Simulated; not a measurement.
# Gd2Mg6, PBE: a self-consistent calculation at fixed positions

Program: an electronic-structure code (development build), plane waves with its own PAW datasets. The cell matches entry 1523327 of the Crystallography Open Database, at 1.049 times its volume per atom.

## Input

Lengths are in Å, energies in eV and positions fractional. Keys for the starting density, mixing and convergence are left out.

```yaml
crystal:
  lattice:
    - [3.7140086, 3.7140086, 7.42801721]
    - [7.42801721, 3.7140086, 3.7140086]
    - [3.7140086, 7.42801721, 3.7140086]
  atoms:
    - { symbol: Gd, position: [0.0, 0.0, 0.0] }
    - { symbol: Gd, position: [0.5, 0.5, 0.5] }
    - { symbol: Mg, position: [0.25, 0.25, 0.25] }
    - { symbol: Mg, position: [0.75, 0.75, 0.75] }
    - { symbol: Mg, position: [0.125, 0.125, 0.125] }
    - { symbol: Mg, position: [0.625, 0.625, 0.625] }
    - { symbol: Mg, position: [0.375, 0.375, 0.375] }
    - { symbol: Mg, position: [0.875, 0.875, 0.875] }
kpoints:
  mp_grid: { grid: [4, 4, 4], shift: [0.0, 0.0, 0.0] }
magnetization:
  spin_polarized: true
scf:
  occupations: { method: fermi_dirac, width: 0.0105 }
hamiltonian:
  pseudopotentials: { kind: paw }
  xc: pbe
basis:
  ecutwfc: 420
```

## Result

- Free energy: -30208.0164 eV per cell, -3776.0020 eV per atom (its zero depends on the PAW datasets)
- Energy extrapolated to zero smearing: -30208.0150 eV per cell
- Valence electrons: 96
- k-points at the start of the run: 36 (the crystal's symmetry wasn't imposed)
- Spin: collinear
- Total spin moment of the cell: about 0.0 μB

Electrons near each atom are the smooth valence density's integral over a sphere (radii in Å: Gd 1.40, Mg 1.40). The spheres may overlap, only waves up to 11 Å⁻¹ are summed, and the values aren't ionic charges. The spin moments are the program's own, from other spheres that don't overlap.

| Atom | Electrons | Spin moment, μB |
|---|---|---|
| Gd 1 | 15.74 | -7.11 |
| Gd 2 | 15.74 | 7.11 |
| Mg 3 | 8.83 | 0.00 |
| Mg 4 | 8.83 | 0.00 |
| Mg 5 | 8.93 | 0.01 |
| Mg 6 | 8.93 | -0.01 |
| Mg 7 | 8.93 | -0.01 |
| Mg 8 | 8.93 | 0.01 |

Long-wave Fourier components of the smooth valence density, as its integral over the cell times exp(-iG·r), in electrons:

| h k l | d, Å | Re | Im |
|---|---|---|---|
| 0 1 1 | 4.289 | 10.1 | 0.00 |
| 1 0 1 | 4.289 | 10.1 | 0.00 |
| 1 1 0 | 4.289 | 10.1 | 0.00 |
| 2 2 2 | 4.289 | 10.1 | 0.00 |
| 1 1 2 | 3.714 | 8.77 | 0.00 |
| 1 2 1 | 3.714 | 8.77 | 0.00 |
| 2 1 1 | 3.714 | 8.77 | 0.00 |
| 0 1 -1 | 2.626 | 58.1 | 0.00 |
| 1 0 -1 | 2.626 | 58.1 | 0.00 |
| 1 -1 0 | 2.626 | 58.1 | 0.00 |
| 2 3 3 | 2.626 | 58.1 | 0.00 |
| 3 2 3 | 2.626 | 58.1 | 0.00 |
| 3 3 2 | 2.626 | 58.1 | 0.00 |
| 0 0 2 | 2.240 | 3.18 | 0.00 |

This state isn't known to be the ground state.
